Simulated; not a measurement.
# Pb2F2Cl2, a composed functional: a self-consistent calculation at fixed positions

Program: an electronic-structure code (development build), plane waves with its own PAW datasets. The cell is strained, with displaced atoms. It was generated, and needn't be a real material.

## Input

Lengths are in Å, energies in eV and positions fractional. Keys for the starting density, mixing and convergence are left out.

```yaml
crystal:
  lattice:
    - [4.094274, 0.025888, -0.016684]
    - [0.025888, 4.114858, -0.001678]
    - [-0.029362, -0.002954, 7.213743]
  atoms:
    - { symbol: Pb, position: [0.260039, 0.218382, 0.204838] }
    - { symbol: Pb, position: [0.784751, 0.759516, 0.790424] }
    - { symbol: F, position: [0.728702, 0.273254, 0.995875] }
    - { symbol: F, position: [0.243983, 0.727178, 0.994577] }
    - { symbol: Cl, position: [0.264592, 0.2319, 0.640191] }
    - { symbol: Cl, position: [0.784663, 0.753866, 0.356155] }
kpoints:
  mp_grid: { grid: [5, 5, 3], shift: [0.0, 0.0, 0.0] }
magnetization:
  spin_polarized: false
scf:
  occupations: { method: fermi_dirac, width: 0.0949 }
  lower_state_search: "off"
hamiltonian:
  pseudopotentials: { kind: paw }
  xc: { exchange: b88, correlation: vwn5 }
basis:
  ecutwfc: 420
```

## Result

- Free energy: -27943.1460 eV per cell, -4657.1910 eV per atom (its zero depends on the PAW datasets)
- Energy extrapolated to zero smearing: -27943.1460 eV per cell
- Valence electrons: 56
- k-points at the start of the run: 38
- Spin: not polarised

Electrons near each atom are the smooth valence density's integral over a sphere (radii in Å: Pb 1.40, F 0.96, Cl 1.28). The spheres may overlap, only waves up to 11 Å⁻¹ are summed, and the values aren't ionic charges.

| Atom | Electrons |
|---|---|
| Pb 1 | 11.75 |
| Pb 2 | 11.76 |
| F 3 | 6.71 |
| F 4 | 6.72 |
| Cl 5 | 6.26 |
| Cl 6 | 6.26 |

Long-wave Fourier components of the smooth valence density, as its integral over the cell times exp(-iG·r), in electrons:

| h k l | d, Å | Re | Im |
|---|---|---|---|
| 0 0 1 | 7.214 | 12.1 | 0.42 |
| 0 1 0 | 4.115 | 1.34 | 0.20 |
| 1 0 0 | 4.094 | 1.47 | -0.35 |
| 0 0 2 | 3.607 | -4.96 | 0.22 |
| 0 1 -1 | 3.575 | 8.24 | 0.74 |
| 1 0 -1 | 3.573 | 9.10 | -1.45 |
| 0 1 1 | 3.573 | -11.3 | -1.03 |
| 1 0 1 | 3.548 | -10.3 | 1.03 |
| 1 1 0 | 2.921 | -10.1 | 2.67 |
| 1 -1 0 | 2.884 | 10.0 | -5.23 |
| 1 0 -2 | 2.717 | 11.0 | -2.05 |
| 0 1 -2 | 2.713 | 9.69 | 0.41 |
| 1 1 -1 | 2.713 | 12.7 | 0.27 |
| 0 1 2 | 2.711 | -15.8 | -1.32 |

This state isn't known to be the ground state.
